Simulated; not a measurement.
# KCl, BLYP: a self-consistent calculation at fixed positions

Program: an electronic-structure code (development build), plane waves with its own PAW datasets. The cell is a known structure type with other elements put in, then strained and with its atoms displaced. It was generated, and needn't be a real material.

## Input

Lengths are in Å, energies in eV and positions fractional. Keys for the starting density, mixing and convergence are left out.

```yaml
crystal:
  lattice:
    - [-0.0312, 3.092201, 3.054732]
    - [3.093709, -0.011451, 3.034982]
    - [3.162408, 3.14115, -0.08015]
  atoms:
    - { symbol: K, position: [0.015127, 0.956114, 0.993822] }
    - { symbol: Cl, position: [0.458332, 0.495005, 0.565161] }
kpoints:
  mp_grid: { grid: [5, 5, 5], shift: [0.5, 0.5, 0.0] }
magnetization:
  spin_polarized: false
scf:
  occupations: { method: fermi_dirac }
  lower_state_search: "off"
hamiltonian:
  pseudopotentials: { kind: paw }
  xc: blyp
basis:
  ecutwfc: 420
```

## Result

- Free energy: -2632.0511 eV per cell, -1316.0256 eV per atom (its zero depends on the PAW datasets)
- Energy extrapolated to zero smearing: -2632.0511 eV per cell
- Valence electrons: 16
- k-points at the start of the run: 63
- Spin: not polarised

Electrons near each atom are the smooth valence density's integral over a sphere (radii in Å: K 1.40, Cl 1.28). The spheres may overlap, only waves up to 11 Å⁻¹ are summed, and the values aren't ionic charges.

| Atom | Electrons |
|---|---|
| K 1 | 7.86 |
| Cl 2 | 6.25 |

Long-wave Fourier components of the smooth valence density, as its integral over the cell times exp(-iG·r), in electrons:

| h k l | d, Å | Re | Im |
|---|---|---|---|
| 0 0 1 | 3.675 | 1.73 | 2.05 |
| 1 0 0 | 3.599 | 1.50 | -1.71 |
| 0 1 0 | 3.569 | 1.16 | 1.44 |
| 1 1 1 | 3.551 | 1.28 | 1.77 |
| 0 1 1 | 3.142 | 8.57 | 0.20 |
| 1 0 1 | 3.122 | 8.99 | -0.86 |
| 1 1 0 | 3.083 | 8.67 | 2.02 |
| 1 0 -1 | 2.237 | 5.06 | 0.75 |
| 1 1 2 | 2.228 | 5.10 | -0.07 |
| 0 1 -1 | 2.215 | 5.14 | 1.64 |
| 1 -1 0 | 2.202 | 5.07 | -0.83 |
| 2 1 1 | 2.173 | 5.16 | 0.69 |
| 1 2 1 | 2.167 | 4.76 | 1.46 |
| 0 1 2 | 1.917 | 1.75 | 1.76 |

This state isn't known to be the ground state.
